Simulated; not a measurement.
# Zn2Au2S2, a composed functional: a self-consistent calculation at fixed positions

Program: an electronic-structure code (development build), plane waves with its own PAW datasets. The cell is a known structure type with other elements put in, at an estimated volume. It was generated, and needn't be a real material.

## Input

Lengths are in Å, energies in eV and positions fractional. Keys for the starting density, mixing and convergence are left out.

```yaml
crystal:
  lattice:
    - [2.905703, 3.553458, 0.0]
    - [2.905703, -3.553458, 0.0]
    - [0.0, 0.0, -5.773767]
  atoms:
    - { symbol: Zn, position: [0.3753, 0.6247, 0.75] }
    - { symbol: Zn, position: [0.6247, 0.3753, 0.25] }
    - { symbol: Au, position: [0.0, 0.0, 0.0] }
    - { symbol: Au, position: [0.0, 0.0, 0.5] }
    - { symbol: S, position: [0.8, 0.2, 0.75] }
    - { symbol: S, position: [0.2, 0.8, 0.25] }
kpoints:
  mp_grid: { grid: [4, 4, 3], shift: [0.5, 0.5, 0.0] }
magnetization:
  spin_polarized: false
scf:
  occupations: { method: methfessel_paxton, width: 0.0525 }
  lower_state_search: "off"
hamiltonian:
  pseudopotentials: { kind: paw }
  xc: { exchange: r2scan, correlation: pbe }
total_charge: 2
basis:
  ecutwfc: 500
```

## Result

- Free energy: -34800.5350 eV per cell, -5800.0892 eV per atom (its zero depends on the PAW datasets)
- Energy extrapolated to zero smearing: -34800.5346 eV per cell
- Valence electrons: 72
- k-points at the start of the run: 12
- Spin: not polarised

Electrons near each atom are the smooth valence density's integral over a sphere (radii in Å: Zn 1.40, Au 1.40, S 1.32). The spheres may overlap, only waves up to 11 Å⁻¹ are summed, and the values aren't ionic charges.

| Atom | Electrons |
|---|---|
| Zn 1 | 10.42 |
| Zn 2 | 10.42 |
| Au 3 | 18.41 |
| Au 4 | 18.41 |
| S 5 | 6.10 |
| S 6 | 6.10 |

Long-wave Fourier components of the smooth valence density, as its integral over the cell times exp(-iG·r), in electrons:

| h k l | d, Å | Re | Im |
|---|---|---|---|
| 0 1 0 | 4.499 | 18.8 | 0.00 |
| 1 0 0 | 4.499 | 18.8 | 0.00 |
| 1 -1 0 | 3.554 | 21.1 | 0.00 |
| 0 1 1 | 3.549 | -6.49 | 0.00 |
| 0 1 -1 | 3.549 | 6.49 | 0.00 |
| 1 0 1 | 3.549 | 6.49 | 0.00 |
| 1 0 -1 | 3.549 | -6.49 | 0.00 |
| 1 -1 1 | 3.026 | -19.7 | 0.00 |
| 1 -1 -1 | 3.026 | 19.7 | 0.00 |
| 1 1 0 | 2.906 | 43.7 | 0.00 |
| 0 0 2 | 2.887 | 1.31 | 0.00 |
| 0 1 2 | 2.430 | 28.3 | 0.00 |
| 0 1 -2 | 2.430 | 28.3 | 0.00 |
| 1 0 2 | 2.430 | 28.3 | 0.00 |

This state isn't known to be the ground state.
